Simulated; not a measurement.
# Se4Sb2, r2SCAN with spin-orbit coupling: a self-consistent calculation at fixed positions

Program: an electronic-structure code (development build), plane waves with its own PAW datasets. The cell is a known structure type with other elements put in, at an estimated volume. It was generated, and needn't be a real material.

## Input

Lengths are in Å, energies in eV and positions fractional. Keys for the starting density, mixing and convergence are left out.

```yaml
crystal:
  lattice:
    - [1.760945, 3.050045, 0.0]
    - [-1.760945, 3.050045, 0.0]
    - [0.0, 0.0, 13.817636]
  atoms:
    - { symbol: Se, position: [0.3333, 0.3334, 0.625] }
    - { symbol: Se, position: [0.6666, 0.6667, 0.125] }
    - { symbol: Se, position: [0.3333, 0.3334, 0.875] }
    - { symbol: Se, position: [0.6667, 0.6667, 0.375] }
    - { symbol: Sb, position: [0.3333, 0.3334, 0.25] }
    - { symbol: Sb, position: [0.6666, 0.6667, 0.75] }
kpoints:
  mp_grid: { grid: [6, 6, 2], shift: [0.0, 0.0, 0.5] }
magnetization:
  noncollinear: true
  spin_orbit: true
scf:
  occupations: { method: fermi_dirac, width: 0.0252 }
hamiltonian:
  pseudopotentials: { kind: paw_fr }
  xc: r2scan
basis:
  ecutwfc: 500
```

## Result

- Free energy: -34874.6496 eV per cell, -5812.4416 eV per atom (its zero depends on the PAW datasets)
- Energy extrapolated to zero smearing: -34874.6423 eV per cell
- Valence electrons: 94
- k-points at the start of the run: 36
- Spin: spinor wavefunctions, with every site's spin moment under 0.01 μB

Electrons near each atom are the smooth valence density's integral over a sphere (radii in Å: Se 1.40, Sb 1.40). The spheres may overlap, only waves up to 11 Å⁻¹ are summed, and the values aren't ionic charges.

| Atom | Electrons |
|---|---|
| Se 1 | 15.10 |
| Se 2 | 15.10 |
| Se 3 | 15.10 |
| Se 4 | 15.10 |
| Sb 5 | 13.20 |
| Sb 6 | 13.20 |

Long-wave Fourier components of the smooth valence density, as its integral over the cell times exp(-iG·r), in electrons:

| h k l | d, Å | Re | Im |
|---|---|---|---|
| 0 0 2 | 6.909 | -26.3 | 0.00 |
| 0 0 4 | 3.454 | -27.8 | 0.00 |
| 0 1 0 | 3.050 | -31.0 | 0.01 |
| 1 0 0 | 3.050 | -31.0 | -0.01 |
| 1 1 0 | 3.050 | -31.0 | 0.00 |
| 0 1 1 | 2.978 | 11.4 | 0.00 |
| 0 1 -1 | 2.978 | -11.4 | 0.00 |
| 1 0 1 | 2.978 | 11.4 | 0.00 |
| 1 0 -1 | 2.978 | -11.4 | 0.00 |
| 1 1 1 | 2.978 | -11.4 | 0.00 |
| 1 1 -1 | 2.978 | 11.4 | -0.01 |
| 0 1 2 | 2.790 | 8.47 | 0.00 |
| 0 1 -2 | 2.790 | 8.47 | 0.00 |
| 1 0 2 | 2.790 | 8.46 | 0.01 |

This state isn't known to be the ground state.
